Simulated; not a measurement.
# Br4Rb2Cl2Os, PBE: a self-consistent calculation at fixed positions

Program: an electronic-structure code (development build), plane waves with its own PAW datasets. The cell is disordered. It was generated, and needn't be a real material.

## Input

Lengths are in Å, energies in eV and positions fractional. Keys for the starting density, mixing and convergence are left out.

```yaml
crystal:
  lattice:
    - [7.534503, -0.066383, 0.499268]
    - [0.559371, 6.065108, 0.615206]
    - [-0.66243, -0.164483, 6.411892]
  atoms:
    - { symbol: Br, position: [0.726578, 0.726299, 0.248465] }
    - { symbol: Br, position: [0.303001, 0.081165, 0.48061] }
    - { symbol: Br, position: [0.185056, 0.307283, 0.847969] }
    - { symbol: Br, position: [0.544798, 0.154767, 0.171621] }
    - { symbol: Rb, position: [0.611363, 0.395198, 0.67972] }
    - { symbol: Rb, position: [0.974568, 0.839072, 0.729512] }
    - { symbol: Cl, position: [0.483979, 0.896974, 0.849569] }
    - { symbol: Cl, position: [0.23787, 0.826328, 0.164815] }
    - { symbol: Os, position: [0.941806, 0.169319, 0.1844] }
kpoints:
  mp_grid: { grid: [3, 3, 3], shift: [0.0, 0.5, 0.5] }
magnetization:
  spin_polarized: false
scf:
  occupations: { method: fermi_dirac }
  lower_state_search: "off"
hamiltonian:
  pseudopotentials: { kind: paw }
  xc: pbe
basis:
  ecutwfc: 420
```

## Result

- Free energy: -31208.8724 eV per cell, -3467.6525 eV per atom (its zero depends on the PAW datasets)
- Energy extrapolated to zero smearing: -31208.6602 eV per cell
- Valence electrons: 76
- k-points at the start of the run: 14
- Spin: not polarised

Electrons near each atom are the smooth valence density's integral over a sphere (radii in Å: Br 1.40, Rb 1.40, Cl 1.28, Os 1.40). The spheres may overlap, only waves up to 11 Å⁻¹ are summed, and the values aren't ionic charges.

| Atom | Electrons |
|---|---|
| Br 1 | 5.93 |
| Br 2 | 5.91 |
| Br 3 | 5.95 |
| Br 4 | 5.93 |
| Rb 5 | 7.45 |
| Rb 6 | 7.45 |
| Cl 7 | 6.14 |
| Cl 8 | 6.08 |
| Os 9 | 14.08 |

Long-wave Fourier components of the smooth valence density, as its integral over the cell times exp(-iG·r), in electrons:

| h k l | d, Å | Re | Im |
|---|---|---|---|
| 1 0 0 | 7.514 | 3.07 | 0.70 |
| 0 0 1 | 6.428 | 8.66 | -6.15 |
| 0 1 0 | 6.083 | 17.5 | -8.37 |
| 1 0 -1 | 4.991 | -1.17 | 6.59 |
| 1 1 0 | 4.956 | 4.39 | -8.65 |
| 1 0 1 | 4.785 | 8.08 | -7.41 |
| 0 1 1 | 4.579 | -1.54 | -9.86 |
| 1 -1 0 | 4.529 | 3.52 | -2.79 |
| 0 1 -1 | 4.274 | 9.09 | 7.04 |
| 1 1 1 | 3.979 | -7.15 | -7.08 |
| 1 1 -1 | 3.873 | 9.22 | 3.50 |
| 1 -1 -1 | 3.844 | -14.7 | 7.45 |
| 2 0 0 | 3.757 | 7.82 | 0.02 |
| 1 -1 1 | 3.575 | 4.49 | 14.8 |

This state isn't known to be the ground state.
